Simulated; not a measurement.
# K4O4Ag4, r2SCAN: a self-consistent calculation at fixed positions

Program: an electronic-structure code (development build), plane waves with its own PAW datasets. The cell matches entry 1509422 of the Crystallography Open Database, at 0.983 times its volume per atom.

## Input

Lengths are in Å, energies in eV and positions fractional. Keys for the starting density, mixing and convergence are left out.

```yaml
crystal:
  lattice:
    - [-4.91861774, 4.91861774, 2.70715391]
    - [4.91861774, -4.91861774, 2.70715391]
    - [4.91861774, 4.91861774, -2.70715391]
  atoms:
    - { symbol: K, position: [0.7661, 0.9441, 0.178] }
    - { symbol: K, position: [0.0559, 0.2339, 0.822] }
    - { symbol: K, position: [0.7661, 0.5881, 0.822] }
    - { symbol: K, position: [0.4119, 0.2339, 0.178] }
    - { symbol: O, position: [0.2538, 0.4596, 0.2058] }
    - { symbol: O, position: [0.5404, 0.7462, 0.7942] }
    - { symbol: O, position: [0.2538, 0.048, 0.7942] }
    - { symbol: O, position: [0.952, 0.7462, 0.2058] }
    - { symbol: Ag, position: [0.398, 0.602, 0.5] }
    - { symbol: Ag, position: [0.398, 0.898, 0.796] }
    - { symbol: Ag, position: [0.102, 0.898, 0.5] }
    - { symbol: Ag, position: [0.102, 0.602, 0.204] }
kpoints:
  mp_grid: { grid: [4, 4, 3], shift: [0.5, 0.5, 0.5] }
magnetization:
  spin_polarized: false
scf:
  occupations: { method: fermi_dirac }
  lower_state_search: "off"
hamiltonian:
  pseudopotentials: { kind: paw }
  xc: r2scan
basis:
  ecutwfc: 500
```

## Result

- Free energy: -38860.2131 eV per cell, -3238.3511 eV per atom (its zero depends on the PAW datasets)
- Energy extrapolated to zero smearing: -38860.2131 eV per cell
- Valence electrons: 136
- k-points at the start of the run: 16
- Spin: not polarised

Electrons near each atom are the smooth valence density's integral over a sphere (radii in Å: K 1.40, O 0.95, Ag 1.40). The spheres may overlap, only waves up to 11 Å⁻¹ are summed, and the values aren't ionic charges.

| Atom | Electrons |
|---|---|
| K 1 | 7.88 |
| K 2 | 7.88 |
| K 3 | 7.88 |
| K 4 | 7.88 |
| O 5 | 5.63 |
| O 6 | 5.63 |
| O 7 | 5.63 |
| O 8 | 5.63 |
| Ag 9 | 18.23 |
| Ag 10 | 18.23 |
| Ag 11 | 18.23 |
| Ag 12 | 18.23 |

Long-wave Fourier components of the smooth valence density, as its integral over the cell times exp(-iG·r), in electrons:

| h k l | d, Å | Re | Im |
|---|---|---|---|
| 0 0 1 | 6.956 | -4.77 | 0.00 |
| 1 -1 0 | 6.956 | -4.77 | 0.00 |
| 1 -1 1 | 4.919 | -11.4 | 0.00 |
| 1 -1 -1 | 4.919 | -11.4 | 0.00 |
| 0 1 0 | 4.743 | 1.62 | 38.5 |
| 0 1 -1 | 4.743 | 1.62 | -38.5 |
| 1 0 0 | 4.743 | 1.62 | -38.5 |
| 1 0 -1 | 4.743 | 1.62 | 38.5 |
| 0 0 2 | 3.478 | -26.3 | 0.00 |
| 2 -2 0 | 3.478 | -26.3 | 0.00 |
| 0 1 1 | 3.414 | -0.09 | 8.49 |
| 0 1 -2 | 3.414 | -0.09 | -8.49 |
| 1 0 1 | 3.414 | -0.09 | -8.49 |
| 1 0 -2 | 3.414 | -0.09 | 8.49 |

This state isn't known to be the ground state.
